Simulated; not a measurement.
# B2Ru3Nd, PBE: a self-consistent calculation at fixed positions

Program: an electronic-structure code (development build), plane waves with its own PAW datasets. The cell is a known structure type with other elements put in, then strained and with its atoms displaced. It was generated, and needn't be a real material.

## Input

Lengths are in Å, energies in eV and positions fractional. Keys for the starting density, mixing and convergence are left out.

```yaml
crystal:
  lattice:
    - [2.65387, 5.053502, -0.117671]
    - [-2.753976, 5.111299, 0.109106]
    - [-0.121622, -0.002652, 3.034663]
  atoms:
    - { symbol: B, position: [0.336514, 0.336678, 0.000241] }
    - { symbol: B, position: [0.662362, 0.665591, 0.994221] }
    - { symbol: Ru, position: [0.499666, 0.500653, 0.508309] }
    - { symbol: Ru, position: [0.501696, 0.997244, 0.494257] }
    - { symbol: Ru, position: [1.9e-05, 0.492414, 0.504] }
    - { symbol: Nd, position: [0.994846, 0.999735, 0.0071] }
kpoints:
  mp_grid: { grid: [4, 4, 6], shift: [0.5, 0.0, 0.0] }
magnetization:
  spin_polarized: false
scf:
  occupations: { method: fermi_dirac }
  lower_state_search: "off"
hamiltonian:
  pseudopotentials: { kind: paw }
  xc: pbe
basis:
  ecutwfc: 420
```

## Result

- Free energy: -25279.9838 eV per cell, -4213.3306 eV per atom (its zero depends on the PAW datasets)
- Energy extrapolated to zero smearing: -25279.7356 eV per cell
- Valence electrons: 68
- k-points at the start of the run: 48
- Spin: not polarised

Electrons near each atom are the smooth valence density's integral over a sphere (radii in Å: B 1.15, Ru 1.40, Nd 1.40). The spheres may overlap, only waves up to 11 Å⁻¹ are summed, and the values aren't ionic charges.

| Atom | Electrons |
|---|---|
| B 1 | 3.05 |
| B 2 | 3.07 |
| Ru 3 | 15.34 |
| Ru 4 | 15.40 |
| Ru 5 | 15.43 |
| Nd 6 | 11.65 |

Long-wave Fourier components of the smooth valence density, as its integral over the cell times exp(-iG·r), in electrons:

| h k l | d, Å | Re | Im |
|---|---|---|---|
| 1 1 0 | 5.082 | -5.00 | -0.38 |
| 0 1 0 | 4.806 | -5.16 | -0.31 |
| 1 0 0 | 4.724 | -5.20 | 0.43 |
| 0 0 1 | 3.027 | -19.7 | 0.16 |
| 1 2 0 | 2.896 | -0.73 | 0.90 |
| 2 1 0 | 2.842 | -0.76 | -0.07 |
| 1 -1 0 | 2.697 | -0.95 | 0.91 |
| 0 1 1 | 2.648 | 12.8 | -1.00 |
| 1 0 -1 | 2.638 | 12.7 | 0.29 |
| 1 1 -1 | 2.604 | 12.6 | 0.38 |
| 1 1 1 | 2.597 | 12.7 | 0.92 |
| 2 2 0 | 2.541 | 28.2 | 1.20 |
| 0 1 -1 | 2.482 | 11.8 | 1.36 |
| 1 0 1 | 2.468 | 11.6 | -0.08 |

This state isn't known to be the ground state.
